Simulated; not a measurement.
# Sr2Se2Br2, a composed functional: a self-consistent calculation at fixed positions

Program: an electronic-structure code (development build), plane waves with its own PAW datasets. The cell is a known structure type with other elements put in, then strained and with its atoms displaced. It was generated, and needn't be a real material.

## Input

Lengths are in Å, energies in eV and positions fractional. Keys for the starting density, mixing and convergence are left out.

```yaml
crystal:
  lattice:
    - [4.485311, 0.069982, 0.063946]
    - [0.069982, 4.48684, -0.036032]
    - [0.107837, -0.060763, 7.814405]
  atoms:
    - { symbol: Sr, position: [0.242022, 0.274845, 0.172309] }
    - { symbol: Sr, position: [0.759794, 0.675821, 0.841355] }
    - { symbol: Se, position: [0.753182, 0.241915, 0.031001] }
    - { symbol: Se, position: [0.301166, 0.759296, 0.01219] }
    - { symbol: Br, position: [0.203858, 0.139524, 0.647318] }
    - { symbol: Br, position: [0.793022, 0.802223, 0.332593] }
kpoints:
  mp_grid: { grid: [4, 4, 3], shift: [0.5, 0.0, 0.5] }
magnetization:
  spin_polarized: false
scf:
  occupations: { method: cold, width: 0.0341 }
  lower_state_search: "off"
hamiltonian:
  pseudopotentials: { kind: paw }
  xc: { exchange: { rpw86: 0.78, rpbe: 0.22 }, correlation: pbesol }
basis:
  ecutwfc: 420
```

## Result

- Free energy: -23808.5949 eV per cell, -3968.0991 eV per atom (its zero depends on the PAW datasets)
- Energy extrapolated to zero smearing: -23808.5948 eV per cell
- Valence electrons: 66
- k-points at the start of the run: 24
- Spin: not polarised

Electrons near each atom are the smooth valence density's integral over a sphere (radii in Å: Sr 1.40, Se 1.40, Br 1.40). The spheres may overlap, only waves up to 11 Å⁻¹ are summed, and the values aren't ionic charges.

| Atom | Electrons |
|---|---|
| Sr 1 | 8.53 |
| Sr 2 | 8.40 |
| Se 3 | 15.40 |
| Se 4 | 15.37 |
| Br 5 | 6.03 |
| Br 6 | 6.06 |

Long-wave Fourier components of the smooth valence density, as its integral over the cell times exp(-iG·r), in electrons:

| h k l | d, Å | Re | Im |
|---|---|---|---|
| 0 0 1 | 7.811 | 31.6 | -4.86 |
| 0 1 0 | 4.485 | 1.99 | 0.16 |
| 1 0 0 | 4.482 | -0.52 | 0.63 |
| 1 0 1 | 3.936 | -6.79 | 1.56 |
| 0 1 -1 | 3.917 | 2.25 | 0.89 |
| 0 0 2 | 3.906 | 15.0 | -6.63 |
| 0 1 1 | 3.862 | -8.07 | -0.37 |
| 1 0 -1 | 3.841 | -2.56 | 0.97 |
| 1 1 0 | 3.221 | 7.97 | -6.22 |
| 1 -1 0 | 3.122 | -7.26 | 1.24 |
| 1 1 1 | 2.987 | 23.4 | -5.49 |
| 1 0 2 | 2.987 | -14.8 | 0.29 |
| 0 1 -2 | 2.970 | 15.8 | 3.33 |
| 1 1 -1 | 2.969 | 13.5 | -2.26 |

This state isn't known to be the ground state.
